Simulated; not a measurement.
# Cd2Ba4, a composed functional: a self-consistent calculation at fixed positions

Program: an electronic-structure code (development build), plane waves with its own PAW datasets. The cell is disordered. It was generated, and needn't be a real material.

## Input

Lengths are in Å, energies in eV and positions fractional. Keys for the starting density, mixing and convergence are left out.

```yaml
crystal:
  lattice:
    - [6.461087, 0.825321, -0.377921]
    - [-0.541701, 6.060291, 0.38429]
    - [0.549858, 1.151747, 7.203113]
  atoms:
    - { symbol: Cd, position: [0.837763, 0.010115, 0.83605] }
    - { symbol: Cd, position: [0.025974, 0.667413, 0.272197] }
    - { symbol: Ba, position: [0.340054, 0.965499, 0.937823] }
    - { symbol: Ba, position: [0.050792, 0.523891, 0.746778] }
    - { symbol: Ba, position: [0.623616, 0.400199, 0.136605] }
    - { symbol: Ba, position: [0.511609, 0.823164, 0.458989] }
kpoints:
  mp_grid: { grid: [3, 3, 3], shift: [0.0, 0.5, 0.5] }
magnetization:
  spin_polarized: false
scf:
  occupations: { method: fermi_dirac, width: 0.0147 }
  lower_state_search: "off"
hamiltonian:
  pseudopotentials: { kind: paw }
  xc: { exchange: { b88: 0.84, pbe: 0.16 }, correlation: pbe }
basis:
  ecutwfc: 420
```

## Result

- Free energy: -40417.8738 eV per cell, -6736.3123 eV per atom (its zero depends on the PAW datasets)
- Energy extrapolated to zero smearing: -40417.8710 eV per cell
- Valence electrons: 80
- k-points at the start of the run: 14
- Spin: not polarised

Electrons near each atom are the smooth valence density's integral over a sphere (radii in Å: Cd 1.40, Ba 1.40). The spheres may overlap, only waves up to 11 Å⁻¹ are summed, and the values aren't ionic charges.

| Atom | Electrons |
|---|---|
| Cd 1 | 18.73 |
| Cd 2 | 18.69 |
| Ba 3 | 7.42 |
| Ba 4 | 7.39 |
| Ba 5 | 7.37 |
| Ba 6 | 7.37 |

Long-wave Fourier components of the smooth valence density, as its integral over the cell times exp(-iG·r), in electrons:

| h k l | d, Å | Re | Im |
|---|---|---|---|
| 0 0 1 | 7.146 | 11.7 | 0.54 |
| 1 0 0 | 6.518 | 17.7 | 9.64 |
| 0 1 0 | 5.956 | 6.26 | 19.3 |
| 0 1 1 | 5.139 | 22.7 | 13.0 |
| 1 0 1 | 4.891 | -5.80 | 5.99 |
| 1 0 -1 | 4.743 | 9.90 | 5.01 |
| 1 1 0 | 4.457 | -0.51 | 20.3 |
| 1 -1 0 | 4.339 | -13.2 | -1.52 |
| 0 1 -1 | 4.164 | -3.15 | -29.1 |
| 1 1 1 | 4.128 | 11.3 | 8.72 |
| 1 -1 -1 | 3.950 | 30.2 | -11.8 |
| 0 0 2 | 3.573 | -19.5 | 18.0 |
| 1 1 -1 | 3.510 | 7.21 | -1.64 |
| 1 -1 1 | 3.507 | -20.1 | 8.42 |

This state isn't known to be the ground state.
